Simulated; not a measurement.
# Li3, HSE06: a self-consistent calculation at fixed positions

Program: an electronic-structure code (development build), plane waves with its own PAW datasets. The cell is a crystal's, with a point defect. It was generated, and needn't be a real material.

## Input

Lengths are in Å, energies in eV and positions fractional. Keys for the starting density, mixing and convergence are left out.

```yaml
crystal:
  lattice:
    - [1.73601, 3.038422, 0.00704]
    - [-1.797976, 3.074198, -0.03849]
    - [0.048198, -0.019222, 3.730976]
  atoms:
    - { symbol: Li, position: [0.004741, 0.001442, 0.506928] }
    - { symbol: Li, position: [0.333962, 0.336241, 0.004293] }
    - { symbol: Li, position: [0.67218, 0.664923, 0.011427] }
kpoints:
  mp_grid: { grid: [4, 4, 3], shift: [0, 0, 0] }
magnetization:
  spin_polarized: false
scf:
  occupations: { method: fermi_dirac }
hamiltonian:
  pseudopotentials: { kind: paw }
  xc: hse06
basis:
  ecutwfc: 420
```

## Result

The hybrid ran on the mesh above. Its free energy and density were then corrected to a 6×6×5 mesh, by adding the change that a PBE run showed between the two meshes.

- Free energy: -612.8489 eV per cell, -204.2830 eV per atom (its zero depends on the PAW datasets)
- Valence electrons: 9
- k-points at the start of the run: 26
- Spin: not polarised

Electrons near each atom are the smooth valence density's integral over a sphere (radii in Å: Li 1.40). The spheres may overlap, only waves up to 11 Å⁻¹ are summed, and the values aren't ionic charges.

| Atom | Electrons |
|---|---|
| Li 1 | 2.74 |
| Li 2 | 2.85 |
| Li 3 | 2.85 |

Long-wave Fourier components of the smooth valence density, as its integral over the cell times exp(-iG·r), in electrons:

| h k l | d, Å | Re | Im |
|---|---|---|---|
| 0 0 1 | 3.730 | 2.05 | -0.11 |
| 0 1 0 | 3.085 | 0.05 | -0.01 |
| 1 1 0 | 3.056 | 0.10 | -0.03 |
| 1 0 0 | 3.032 | 0.14 | -0.02 |
| 0 1 -1 | 2.410 | -3.26 | -0.13 |
| 1 1 -1 | 2.375 | -3.09 | -0.05 |
| 1 0 1 | 2.373 | -3.04 | 0.22 |
| 1 1 1 | 2.352 | -3.20 | 0.25 |
| 0 1 1 | 2.346 | -3.12 | 0.17 |
| 1 0 -1 | 2.333 | -3.15 | -0.07 |
| 0 0 2 | 1.865 | 4.29 | -0.41 |
| 1 2 0 | 1.780 | 4.20 | -0.14 |
| 1 -1 0 | 1.766 | 4.18 | -0.07 |
| 2 1 0 | 1.750 | 4.15 | -0.21 |

This state isn't known to be the ground state.
